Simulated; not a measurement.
# GaTa4Se8, a composed functional: a self-consistent calculation at fixed positions

Program: an electronic-structure code (development build), plane waves with its own PAW datasets. The cell is a slab in vacuum. It was generated, and needn't be a real material.

## Input

Lengths are in Å, energies in eV and positions fractional. Keys for the starting density, mixing and convergence are left out.

```yaml
crystal:
  lattice:
    - [7.285379, 0.0, 0.0]
    - [-3.560816, 6.28225, 0.0]
    - [0.0, 0.0, 21.76493064]
  atoms:
    - { symbol: Ga, position: [0.164788, 0.82487, 0.49615338] }
    - { symbol: Ta, position: [0.643443, 0.786223, 0.39669893] }
    - { symbol: Ta, position: [0.83821, 0.170431, 0.55108753] }
    - { symbol: Ta, position: [0.629657, 0.353238, 0.39053651] }
    - { symbol: Ta, position: [0.217923, 0.362229, 0.39061118] }
    - { symbol: Se, position: [0.654535, 0.80497, 0.60386423] }
    - { symbol: Se, position: [0.497796, 0.509681, 0.47709859] }
    - { symbol: Se, position: [0.662733, 0.350046, 0.59280136] }
    - { symbol: Se, position: [0.202514, 0.360502, 0.60311874] }
    - { symbol: Se, position: [0.002099, 0.484518, 0.46600211] }
    - { symbol: Se, position: [0.174114, 0.837144, 0.60946349] }
    - { symbol: Se, position: [0.968861, 0.025673, 0.46069408] }
    - { symbol: Se, position: [0.532523, 0.007973, 0.46909546] }
kpoints:
  mp_grid: { grid: [3, 3, 1], shift: [0.5, 0.0, 0.0] }
magnetization:
  spin_polarized: false
scf:
  occupations: { method: fermi_dirac }
  lower_state_search: "off"
hamiltonian:
  pseudopotentials: { kind: paw }
  xc:
    exchange: { pbe: { weight: 1.0, kappa: 1.175, mu: 0.1795 } }
    correlation: pbesol
efield:
  axis: 3
  dipole_correction: true
basis:
  ecutwfc: 420
```

## Result

- Free energy: -87003.7590 eV per cell, -6692.5968 eV per atom (its zero depends on the PAW datasets)
- Energy extrapolated to zero smearing: -87003.4630 eV per cell
- Valence electrons: 193
- k-points at the start of the run: 5
- Spin: not polarised

Electrons near each atom are the smooth valence density's integral over a sphere (radii in Å: Ga 1.40, Ta 1.40, Se 1.40). The spheres may overlap, only waves up to 11 Å⁻¹ are summed, and the values aren't ionic charges.

| Atom | Electrons |
|---|---|
| Ga 1 | 12.22 |
| Ta 2 | 11.08 |
| Ta 3 | 11.23 |
| Ta 4 | 10.87 |
| Ta 5 | 10.96 |
| Se 6 | 14.78 |
| Se 7 | 15.13 |
| Se 8 | 14.90 |
| Se 9 | 14.77 |
| Se 10 | 15.20 |
| Se 11 | 14.69 |
| Se 12 | 15.24 |
| Se 13 | 15.18 |

Long-wave Fourier components of the smooth valence density, as its integral over the cell times exp(-iG·r), in electrons:

| h k l | d, Å | Re | Im |
|---|---|---|---|
| 0 0 1 | 21.765 | -168 | 5.30 |
| 0 0 2 | 10.883 | 104 | -6.34 |
| 0 0 3 | 7.255 | -31.6 | -0.11 |
| 1 0 0 | 6.338 | -5.31 | 7.84 |
| 0 1 0 | 6.282 | -6.23 | -5.78 |
| 1 -1 0 | 6.267 | 2.80 | 13.8 |
| 1 0 1 | 6.085 | 6.48 | -2.17 |
| 1 0 -1 | 6.085 | -1.04 | -12.3 |
| 0 1 1 | 6.036 | -1.25 | 9.81 |
| 0 1 -1 | 6.036 | 8.25 | -0.15 |
| 1 -1 1 | 6.022 | 3.50 | -18.1 |
| 1 -1 -1 | 6.022 | -3.20 | -5.66 |
| 1 0 2 | 5.477 | -1.07 | -1.64 |
| 1 0 -2 | 5.477 | 8.10 | 12.2 |

This state isn't known to be the ground state.
